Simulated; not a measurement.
# Sb2O8Co4, r2SCAN +U: a self-consistent calculation at fixed positions

Program: an electronic-structure code (development build), plane waves with its own PAW datasets. The cell is a known structure type with other elements put in, at an estimated volume. It was generated, and needn't be a real material.

## Input

Lengths are in Å, energies in eV and positions fractional. Keys for the starting density, mixing and convergence are left out.

```yaml
crystal:
  lattice:
    - [0.0, 4.346177, 4.346177]
    - [4.346177, 0.0, 4.346177]
    - [4.346177, 4.346177, 0.0]
  atoms:
    - { symbol: Sb, position: [0.0, 0.0, 0.0] }
    - { symbol: Sb, position: [0.25, 0.25, 0.25] }
    - { symbol: O, position: [0.375, 0.375, 0.375] }
    - { symbol: O, position: [0.375, 0.875, 0.875] }
    - { symbol: O, position: [0.375, 0.375, 0.875] }
    - { symbol: O, position: [0.875, 0.375, 0.875] }
    - { symbol: O, position: [0.875, 0.375, 0.375] }
    - { symbol: O, position: [0.875, 0.875, 0.875] }
    - { symbol: O, position: [0.375, 0.875, 0.375] }
    - { symbol: O, position: [0.875, 0.875, 0.375] }
    - { symbol: Co, position: [0.625, 0.625, 0.625], spin: 3.0 }
    - { symbol: Co, position: [0.125, 0.625, 0.625], spin: 3.0 }
    - { symbol: Co, position: [0.625, 0.625, 0.125], spin: 3.0 }
    - { symbol: Co, position: [0.625, 0.125, 0.625], spin: 3.0 }
kpoints:
  mp_grid: { grid: [4, 4, 4], shift: [0.0, 0.0, 0.0] }
magnetization:
  spin_polarized: true
scf:
  occupations: { method: fermi_dirac, width: 0.0558 }
hamiltonian:
  pseudopotentials: { kind: paw }
  xc: r2scan
  hubbard:
    sites: [{ species: Co, l: d, u_eff: 4.29 }]
    projectors: all-electron-ortho-atomic
basis:
  ecutwfc: 500
```

## Result

- Free energy: -38063.9076 eV per cell, -2718.8505 eV per atom (its zero depends on the PAW datasets)
- Energy extrapolated to zero smearing: -38063.8874 eV per cell
- Valence electrons: 146
- k-points at the start of the run: 36 (the crystal's symmetry wasn't imposed)
- Spin: collinear
- Total spin moment of the cell: about 10.7 μB

Electrons near each atom are the smooth valence density's integral over a sphere (radii in Å: Sb 1.40, O 0.95, Co 1.39). The spheres may overlap, only waves up to 11 Å⁻¹ are summed, and the values aren't ionic charges. The spin moments are the program's own, from other spheres that don't overlap.

| Atom | Electrons | Spin moment, μB |
|---|---|---|
| Sb 1 | 14.15 | -0.04 |
| Sb 2 | 14.15 | -0.04 |
| O 3 | 5.83 | 0.00 |
| O 4 | 5.83 | 0.00 |
| O 5 | 5.83 | 0.00 |
| O 6 | 5.83 | 0.00 |
| O 7 | 5.83 | 0.00 |
| O 8 | 5.83 | 0.00 |
| O 9 | 5.83 | 0.00 |
| O 10 | 5.83 | 0.00 |
| Co 11 | 16.16 | 2.64 |
| Co 12 | 16.16 | 2.65 |
| Co 13 | 16.15 | 2.64 |
| Co 14 | 16.15 | 2.64 |

Long-wave Fourier components of the smooth valence density, as its integral over the cell times exp(-iG·r), in electrons:

| h k l | d, Å | Re | Im |
|---|---|---|---|
| 0 0 1 | 5.019 | -9.20 | 9.20 |
| 0 1 0 | 5.019 | -9.20 | 9.20 |
| 1 0 0 | 5.019 | -9.22 | 9.22 |
| 1 1 1 | 5.019 | -9.21 | -9.21 |
| 0 1 1 | 4.346 | 0.00 | 0.02 |
| 0 1 -1 | 3.073 | 17.7 | 0.00 |
| 1 0 -1 | 3.073 | 17.7 | 0.00 |
| 1 1 2 | 3.073 | 17.7 | 0.00 |
| 1 2 1 | 3.073 | 17.7 | 0.00 |
| 1 -1 0 | 3.073 | 17.7 | 0.00 |
| 2 1 1 | 3.073 | 17.7 | 0.00 |
| 0 1 2 | 2.621 | 24.3 | 24.3 |
| 0 2 1 | 2.621 | 24.3 | 24.3 |
| 1 0 2 | 2.621 | 24.2 | 24.2 |

This state isn't known to be the ground state.
